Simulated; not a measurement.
# B2Pu2, PBE +U: a self-consistent calculation at fixed positions

Program: an electronic-structure code (development build), plane waves with its own PAW datasets. The cell matches entry 2310097 of the Crystallography Open Database, at 1.014 times its volume per atom.

## Input

Lengths are in Å, energies in eV and positions fractional. Keys for the starting density, mixing and convergence are left out.

```yaml
crystal:
  lattice:
    - [2.47149305, 2.47149305, 4.94298609]
    - [4.94298609, 2.47149305, 2.47149305]
    - [2.47149305, 4.94298609, 2.47149305]
  atoms:
    - { symbol: B, position: [0.25, 0.25, 0.25], spin: 0.0 }
    - { symbol: B, position: [0.75, 0.75, 0.75], spin: 0.0 }
    - { symbol: Pu, position: [0.0, 0.0, 0.0], spin: 5.0 }
    - { symbol: Pu, position: [0.5, 0.5, 0.5], spin: -5.0 }
kpoints:
  mp_grid: { grid: [6, 6, 6], shift: [0.0, 0.0, 0.0] }
magnetization:
  spin_polarized: true
scf:
  occupations: { method: methfessel_paxton, width: 0.1094 }
hamiltonian:
  pseudopotentials: { kind: paw }
  xc: pbe
  hubbard:
    projectors: all-electron-ortho-atomic
    sites: [{ species: Pu, l: f, u_eff: 4.53 }]
basis:
  ecutwfc: 420
```

## Result

- Free energy: -30448.7803 eV per cell, -7612.1951 eV per atom (its zero depends on the PAW datasets)
- Energy extrapolated to zero smearing: -30448.7808 eV per cell
- Valence electrons: 38
- k-points at the start of the run: 112 (the crystal's symmetry wasn't imposed)
- Spin: collinear
- Total spin moment of the cell: about 0.0 μB

Electrons near each atom are the smooth valence density's integral over a sphere (radii in Å: B 1.15, Pu 1.40). The spheres may overlap, only waves up to 11 Å⁻¹ are summed, and the values aren't ionic charges. The spin moments are the program's own, from other spheres that don't overlap.

| Atom | Electrons | Spin moment, μB |
|---|---|---|
| B 1 | 2.96 | 0.00 |
| B 2 | 2.96 | 0.00 |
| Pu 3 | 13.60 | 4.31 |
| Pu 4 | 13.60 | -4.31 |

Long-wave Fourier components of the smooth valence density, as the integral over the cell of the density times exp(-iG·r), in electrons:

| h k l | d, Å | Re | Im |
|---|---|---|---|
| 2 2 2 | 2.854 | 11.1 | 0.00 |
| 1 0 1 | 2.854 | 11.2 | 0.00 |
| 0 1 1 | 2.854 | 11.2 | 0.00 |
| 1 1 0 | 2.854 | 11.2 | 0.00 |
| 1 1 2 | 2.471 | 12.9 | 0.00 |
| 1 2 1 | 2.471 | 12.9 | 0.00 |
| 2 1 1 | 2.471 | 12.9 | 0.00 |
| 3 2 3 | 1.748 | 4.89 | 0.00 |
| 3 3 2 | 1.748 | 4.89 | 0.00 |
| 2 3 3 | 1.748 | 4.78 | 0.00 |
| 0 1 -1 | 1.748 | 4.87 | 0.00 |
| 1 0 -1 | 1.748 | 4.88 | 0.00 |
| 1 -1 0 | 1.748 | 4.88 | 0.00 |
| 3 3 4 | 1.490 | 2.11 | 0.00 |

This state isn't known to be the ground state. An open f shell has many self-consistent states, and a run often ends in a higher one.
